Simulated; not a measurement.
# YTl3, PBE with spin-orbit coupling: a self-consistent calculation at fixed positions

Program: an electronic-structure code (development build), plane waves with its own PAW datasets. The cell is a known structure type with other elements put in, at an estimated volume. It was generated, and needn't be a real material.

## Input

Lengths are in Å, energies in eV and positions fractional. Keys for the starting density, mixing and convergence are left out.

```yaml
crystal:
  lattice:
    - [4.779589, 0.0, 0.0]
    - [0.0, 4.779589, 0.0]
    - [0.0, 0.0, 4.779589]
  atoms:
    - { symbol: "Y", position: [0.0, 0.0, 0.0] }
    - { symbol: Tl, position: [0.0, 0.5, 0.5] }
    - { symbol: Tl, position: [0.5, 0.0, 0.5] }
    - { symbol: Tl, position: [0.5, 0.5, 0.0] }
kpoints:
  mp_grid: { grid: [4, 4, 4], shift: [0.0, 0.0, 0.0] }
magnetization:
  noncollinear: true
  spin_orbit: true
scf:
  occupations: { method: fermi_dirac, width: 0.0253 }
hamiltonian:
  pseudopotentials: { kind: paw_fr }
  xc: pbe
basis:
  ecutwfc: 420
```

## Result

- Free energy: -38290.5059 eV per cell, -9572.6265 eV per atom (its zero depends on the PAW datasets)
- Energy extrapolated to zero smearing: -38290.5026 eV per cell
- Valence electrons: 50
- k-points at the start of the run: 10
- Spin: spinor wavefunctions, with every site's spin moment under 0.01 μB

Electrons near each atom are the smooth valence density's integral over a sphere (radii in Å: Y 1.40, Tl 1.40). The spheres may overlap, only waves up to 11 Å⁻¹ are summed, and the values aren't ionic charges.

| Atom | Electrons |
|---|---|
| Y 1 | 8.77 |
| Tl 2 | 11.33 |
| Tl 3 | 11.33 |
| Tl 4 | 11.33 |

Long-wave Fourier components of the smooth valence density, as its integral over the cell times exp(-iG·r), in electrons:

| h k l | d, Å | Re | Im |
|---|---|---|---|
| 0 0 1 | 4.780 | -2.12 | 0.00 |
| 0 1 0 | 4.780 | -2.12 | 0.00 |
| 1 0 0 | 4.780 | -2.12 | 0.00 |
| 0 1 1 | 3.380 | -1.97 | 0.00 |
| 0 1 -1 | 3.380 | -1.97 | 0.00 |
| 1 0 1 | 3.380 | -1.97 | 0.00 |
| 1 0 -1 | 3.380 | -1.97 | 0.00 |
| 1 1 0 | 3.380 | -1.97 | 0.00 |
| 1 -1 0 | 3.380 | -1.97 | 0.00 |
| 1 1 1 | 2.760 | 23.4 | 0.00 |
| 1 1 -1 | 2.760 | 23.4 | 0.00 |
| 1 -1 1 | 2.760 | 23.4 | 0.00 |
| 1 -1 -1 | 2.760 | 23.4 | 0.00 |
| 0 0 2 | 2.390 | 19.2 | 0.00 |

This state isn't known to be the ground state.
